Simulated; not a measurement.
# F10K4Sb2, r2SCAN: a self-consistent calculation at fixed positions

Program: an electronic-structure code (development build), plane waves with its own PAW datasets. The cell matches entry 1534341 of the Crystallography Open Database, at 1.025 times its volume per atom.

## Input

Lengths are in Å, energies in eV and positions fractional. Keys for the starting density, mixing and convergence are left out.

```yaml
crystal:
  lattice:
    - [6.294867, 0.0, 0.0]
    - [3.147433, -6.890681, 0.0]
    - [0.0, 0.0, -6.543879]
  atoms:
    - { symbol: F, position: [0.333, 0.778, 0.028] }
    - { symbol: F, position: [0.667, 0.222, 0.528] }
    - { symbol: F, position: [0.111, 0.222, 0.972] }
    - { symbol: F, position: [0.889, 0.778, 0.472] }
    - { symbol: F, position: [0.667, 0.222, 0.972] }
    - { symbol: F, position: [0.333, 0.778, 0.472] }
    - { symbol: F, position: [0.889, 0.778, 0.028] }
    - { symbol: F, position: [0.111, 0.222, 0.528] }
    - { symbol: K, position: [0.578, 0.844, 0.75] }
    - { symbol: K, position: [0.422, 0.156, 0.25] }
    - { symbol: K, position: [0.25, 0.5, 0.75] }
    - { symbol: K, position: [0.75, 0.5, 0.25] }
    - { symbol: Sb, position: [0.911, 0.178, 0.75] }
    - { symbol: Sb, position: [0.089, 0.822, 0.25] }
    - { symbol: F, position: [0.759, 0.482, 0.75] }
    - { symbol: F, position: [0.241, 0.518, 0.25] }
kpoints:
  mp_grid: { grid: [3, 3, 3], shift: [0.0, 0.5, 0.0] }
magnetization:
  spin_polarized: false
scf:
  occupations: { method: fermi_dirac }
  lower_state_search: "off"
hamiltonian:
  pseudopotentials: { kind: paw }
  xc: r2scan
basis:
  ecutwfc: 500
```

## Result

- Free energy: -27281.2421 eV per cell, -1705.0776 eV per atom (its zero depends on the PAW datasets)
- Energy extrapolated to zero smearing: -27281.2421 eV per cell
- Valence electrons: 136
- k-points at the start of the run: 8
- Spin: not polarised

Electrons near each atom are the smooth valence density's integral over a sphere (radii in Å: F 0.96, K 1.40, Sb 1.40). The spheres may overlap, only waves up to 11 Å⁻¹ are summed, and the values aren't ionic charges.

| Atom | Electrons |
|---|---|
| F 1 | 6.75 |
| F 2 | 6.75 |
| F 3 | 6.75 |
| F 4 | 6.75 |
| F 5 | 6.75 |
| F 6 | 6.75 |
| F 7 | 6.75 |
| F 8 | 6.75 |
| K 9 | 7.87 |
| K 10 | 7.87 |
| K 11 | 7.78 |
| K 12 | 7.78 |
| Sb 13 | 13.26 |
| Sb 14 | 13.26 |
| F 15 | 6.73 |
| F 16 | 6.73 |

Long-wave Fourier components of the smooth valence density, as its integral over the cell times exp(-iG·r), in electrons:

| h k l | d, Å | Re | Im |
|---|---|---|---|
| 0 1 0 | 6.891 | 0.69 | 0.00 |
| 1 1 0 | 5.726 | 16.0 | 0.00 |
| 1 0 0 | 5.726 | 16.0 | 0.00 |
| 0 1 1 | 4.745 | 19.5 | 0.00 |
| 0 1 -1 | 4.745 | -19.5 | 0.00 |
| 1 1 1 | 4.309 | 18.4 | 0.00 |
| 1 1 -1 | 4.309 | -18.4 | 0.00 |
| 1 0 1 | 4.309 | -18.4 | 0.00 |
| 1 0 -1 | 4.309 | 18.4 | 0.00 |
| 1 2 0 | 3.711 | -9.15 | 0.00 |
| 1 -1 0 | 3.711 | -9.15 | 0.00 |
| 0 2 0 | 3.445 | -37.2 | 0.00 |
| 0 0 2 | 3.272 | -8.54 | 0.00 |
| 1 2 1 | 3.228 | 29.7 | 0.00 |

This state isn't known to be the ground state.
